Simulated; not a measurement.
# S4I4Sb4, r2SCAN: a self-consistent calculation at fixed positions

Program: an electronic-structure code (development build), plane waves with its own PAW datasets. The cell is a crystal's, with a point defect. It was generated, and needn't be a real material.

## Input

Lengths are in Å, energies in eV and positions fractional. Keys for the starting density, mixing and convergence are left out.

```yaml
crystal:
  lattice:
    - [8.47707, 0.012935, -0.05489]
    - [0.015388, 10.180468, 0.003845]
    - [-0.026895, 0.001584, 4.179906]
  atoms:
    - { symbol: S, position: [0.850168, 0.052516, 0.249963] }
    - { symbol: S, position: [0.197178, 0.927013, 0.679785] }
    - { symbol: S, position: [0.350156, 0.425172, 0.167756] }
    - { symbol: S, position: [0.660128, 0.575251, 0.690541] }
    - { symbol: I, position: [0.124665, 0.137445, 0.281377] }
    - { symbol: Sb, position: [0.866446, 0.884282, 0.749263] }
    - { symbol: Sb, position: [0.632785, 0.410133, 0.297949] }
    - { symbol: Sb, position: [0.376688, 0.604828, 0.751402] }
    - { symbol: I, position: [0.489481, 0.860428, 0.24337] }
    - { symbol: I, position: [0.481481, 0.186247, 0.747157] }
    - { symbol: I, position: [0.989188, 0.668253, 0.276098] }
    - { symbol: Sb, position: [0.997857, 0.338762, 0.780204] }
kpoints:
  mp_grid: { grid: [2, 2, 4], shift: [0.0, 0.0, 0.5] }
magnetization:
  spin_polarized: false
scf:
  occupations: { method: fermi_dirac }
  lower_state_search: "off"
hamiltonian:
  pseudopotentials: { kind: paw }
  xc: r2scan
basis:
  ecutwfc: 500
```

## Result

- Free energy: -59729.9011 eV per cell, -4977.4918 eV per atom (its zero depends on the PAW datasets)
- Energy extrapolated to zero smearing: -59729.8599 eV per cell
- Valence electrons: 152
- k-points at the start of the run: 8
- Spin: not polarised

Electrons near each atom are the smooth valence density's integral over a sphere (radii in Å: S 1.32, I 1.40, Sb 1.40). The spheres may overlap, only waves up to 11 Å⁻¹ are summed, and the values aren't ionic charges.

| Atom | Electrons |
|---|---|
| S 1 | 5.20 |
| S 2 | 5.06 |
| S 3 | 5.29 |
| S 4 | 5.39 |
| I 5 | 14.92 |
| Sb 6 | 12.77 |
| Sb 7 | 13.00 |
| Sb 8 | 12.89 |
| I 9 | 15.01 |
| I 10 | 15.03 |
| I 11 | 15.05 |
| Sb 12 | 12.85 |

Long-wave Fourier components of the smooth valence density, as the integral over the cell of the density times exp(-iG·r), in electrons:

| h k l | d, Å | Re | Im |
|---|---|---|---|
| 0 1 0 | 10.180 | -0.50 | -1.43 |
| 1 0 0 | 8.476 | -1.79 | -2.48 |
| 1 1 0 | 6.524 | 2.05 | -2.21 |
| 1 -1 0 | 6.504 | 13.1 | -3.92 |
| 0 2 0 | 5.090 | -5.94 | 1.11 |
| 1 2 0 | 4.370 | -27.3 | -0.85 |
| 1 -2 0 | 4.358 | 15.2 | 10.4 |
| 2 0 0 | 4.238 | 39.6 | 6.35 |
| 0 0 1 | 4.180 | -6.51 | -2.61 |
| 2 1 0 | 3.917 | -23.2 | 1.49 |
| 2 -1 0 | 3.909 | 22.2 | 3.93 |
| 0 1 1 | 3.868 | 6.06 | -4.43 |
| 0 1 -1 | 3.865 | -7.27 | 1.38 |
| 1 0 -1 | 3.768 | -1.36 | 2.66 |

This state isn't known to be the ground state.
